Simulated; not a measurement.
# N7V2P2, r2SCAN: a self-consistent calculation at fixed positions

Program: an electronic-structure code (development build), plane waves with its own PAW datasets. The cell is a crystal's, with a point defect. It was generated, and needn't be a real material.

## Input

Lengths are in Å, energies in eV and positions fractional. Keys for the starting density, mixing and convergence are left out.

```yaml
crystal:
  lattice:
    - [2.570899, 3.781897, 0.127977]
    - [2.702044, -3.870155, 0.010938]
    - [-0.166878, -0.09462, -6.149208]
  atoms:
    - { symbol: "N", position: [0.239139, 0.755674, 0.943698] }
    - { symbol: "N", position: [0.754247, 0.248056, 0.447689] }
    - { symbol: "N", position: [0.740185, 0.240252, 0.051847] }
    - { symbol: "N", position: [0.24248, 0.752826, 0.539902] }
    - { symbol: V, position: [0.992578, 0.990746, 0.003779] }
    - { symbol: V, position: [0.998032, 0.98784, 0.505379] }
    - { symbol: "N", position: [0.699785, 0.768693, 0.753109] }
    - { symbol: "N", position: [0.766731, 0.703172, 0.252424] }
    - { symbol: "N", position: [0.234864, 0.285293, 0.752345] }
    - { symbol: P, position: [0.354006, 0.650289, 0.746062] }
    - { symbol: P, position: [0.655485, 0.35067, 0.242263] }
kpoints:
  mp_grid: { grid: [4, 4, 3], shift: [0.5, 0.0, 0.0] }
magnetization:
  spin_polarized: false
scf:
  occupations: { method: fermi_dirac }
  lower_state_search: "off"
hamiltonian:
  pseudopotentials: { kind: paw }
  xc: r2scan
basis:
  ecutwfc: 500
```

## Result

- Free energy: -10040.7737 eV per cell, -912.7976 eV per atom (its zero depends on the PAW datasets)
- Energy extrapolated to zero smearing: -10040.6788 eV per cell
- Valence electrons: 71
- k-points at the start of the run: 24
- Spin: not polarised

Electrons near each atom are the smooth valence density's integral over a sphere (radii in Å: N 1.02, V 1.40, P 1.39). The spheres may overlap, only waves up to 11 Å⁻¹ are summed, and the values aren't ionic charges.

| Atom | Electrons |
|---|---|
| N 1 | 5.16 |
| N 2 | 5.19 |
| N 3 | 5.29 |
| N 4 | 5.22 |
| V 5 | 12.65 |
| V 6 | 12.80 |
| N 7 | 5.23 |
| N 8 | 5.13 |
| N 9 | 5.03 |
| P 10 | 9.44 |
| P 11 | 8.55 |

Long-wave Fourier components of the smooth valence density, as its integral over the cell times exp(-iG·r), in electrons:

| h k l | d, Å | Re | Im |
|---|---|---|---|
| 0 0 1 | 6.140 | 0.05 | 4.57 |
| 0 1 0 | 4.409 | 15.6 | 5.61 |
| 1 0 0 | 4.267 | 16.5 | 4.89 |
| 1 -1 0 | 3.823 | 12.1 | 0.14 |
| 0 1 -1 | 3.628 | 4.94 | -1.33 |
| 1 0 -1 | 3.610 | -12.9 | 1.62 |
| 0 1 1 | 3.537 | -4.31 | 0.38 |
| 1 0 1 | 3.407 | 11.7 | -0.48 |
| 1 -1 -1 | 3.293 | 7.56 | -3.83 |
| 1 -1 1 | 3.200 | -6.95 | 4.02 |
| 0 0 2 | 3.070 | 14.0 | -0.27 |
| 1 1 0 | 2.632 | 20.4 | 1.14 |
| 1 0 -2 | 2.568 | 15.9 | -2.12 |
| 0 1 -2 | 2.552 | 17.8 | -1.01 |

This state isn't known to be the ground state.
